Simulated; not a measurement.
# Bi2Pd2Ba, PBE with spin-orbit coupling: a self-consistent calculation at fixed positions

Program: an electronic-structure code (development build), plane waves with its own PAW datasets. The cell is a known structure type with other elements put in, at an estimated volume. It was generated, and needn't be a real material.

## Input

Lengths are in Å, energies in eV and positions fractional. Keys for the starting density, mixing and convergence are left out.

```yaml
crystal:
  lattice:
    - [2.440818, 4.227618, 0.0]
    - [-2.440818, 4.227618, 0.0]
    - [0.0, 0.0, 8.256595]
  atoms:
    - { symbol: Bi, position: [0.3333, 0.3334, 0.2641] }
    - { symbol: Bi, position: [0.6667, 0.6666, 0.7359] }
    - { symbol: Pd, position: [0.3333, 0.3334, 0.6274], spin: 1, spin_axis: [0.0, 0.0, 1.0] }
    - { symbol: Pd, position: [0.6667, 0.6666, 0.3726], spin: 1, spin_axis: [0.0, 0.0, 1.0] }
    - { symbol: Ba, position: [0.0, 0.0, 0.0] }
kpoints:
  mp_grid: { grid: [4, 4, 2], shift: [0.0, 0.0, 0.0] }
magnetization:
  noncollinear: true
  spin_orbit: true
scf:
  occupations: { method: methfessel_paxton, width: 0.0516 }
hamiltonian:
  pseudopotentials: { kind: paw_fr }
  xc: pbe
basis:
  ecutwfc: 420
```

## Result

- Free energy: -44782.1920 eV per cell, -8956.4384 eV per atom (its zero depends on the PAW datasets)
- Energy extrapolated to zero smearing: -44782.1908 eV per cell
- Valence electrons: 76
- k-points at the start of the run: 14
- Spin: spinor wavefunctions
- Total spin moment of the cell: about (0.0, 0.0, 0.3) μB

Electrons near each atom are the smooth valence density's integral over a sphere (radii in Å: Bi 1.40, Pd 1.40, Ba 1.40). The spheres may overlap, only waves up to 11 Å⁻¹ are summed, and the values aren't ionic charges. The spin moments are the program's own, under a smooth weight round each atom that overlaps its neighbours', so an atom can show some of a neighbour's spin and they needn't add up to the total.

| Atom | Electrons | Spin moment (x, y, z), μB |
|---|---|---|
| Bi 1 | 12.87 | 0.00, 0.00, 0.02 |
| Bi 2 | 12.87 | 0.00, 0.00, 0.02 |
| Pd 3 | 17.00 | 0.00, 0.00, 0.04 |
| Pd 4 | 17.00 | 0.00, 0.00, 0.04 |
| Ba 5 | 7.35 | 0.00, 0.00, 0.01 |

Long-wave Fourier components of the smooth valence density, as its integral over the cell times exp(-iG·r), in electrons:

| h k l | d, Å | Re | Im |
|---|---|---|---|
| 0 0 1 | 8.257 | -17.7 | 0.00 |
| 0 1 0 | 4.228 | -19.4 | 0.00 |
| 1 1 0 | 4.228 | -19.4 | 0.00 |
| 1 0 0 | 4.228 | -19.4 | 0.00 |
| 0 0 2 | 4.128 | -16.1 | 0.00 |
| 0 1 1 | 3.763 | 15.0 | 0.00 |
| 0 1 -1 | 3.763 | 14.9 | 0.00 |
| 1 1 1 | 3.763 | 14.9 | 0.00 |
| 1 1 -1 | 3.763 | 15.0 | 0.00 |
| 1 0 1 | 3.763 | 15.0 | 0.00 |
| 1 0 -1 | 3.763 | 14.9 | 0.00 |
| 0 1 2 | 2.954 | -6.17 | 0.00 |
| 0 1 -2 | 2.954 | 28.9 | 0.00 |
| 1 0 2 | 2.954 | -6.19 | 0.00 |

This state isn't known to be the ground state.
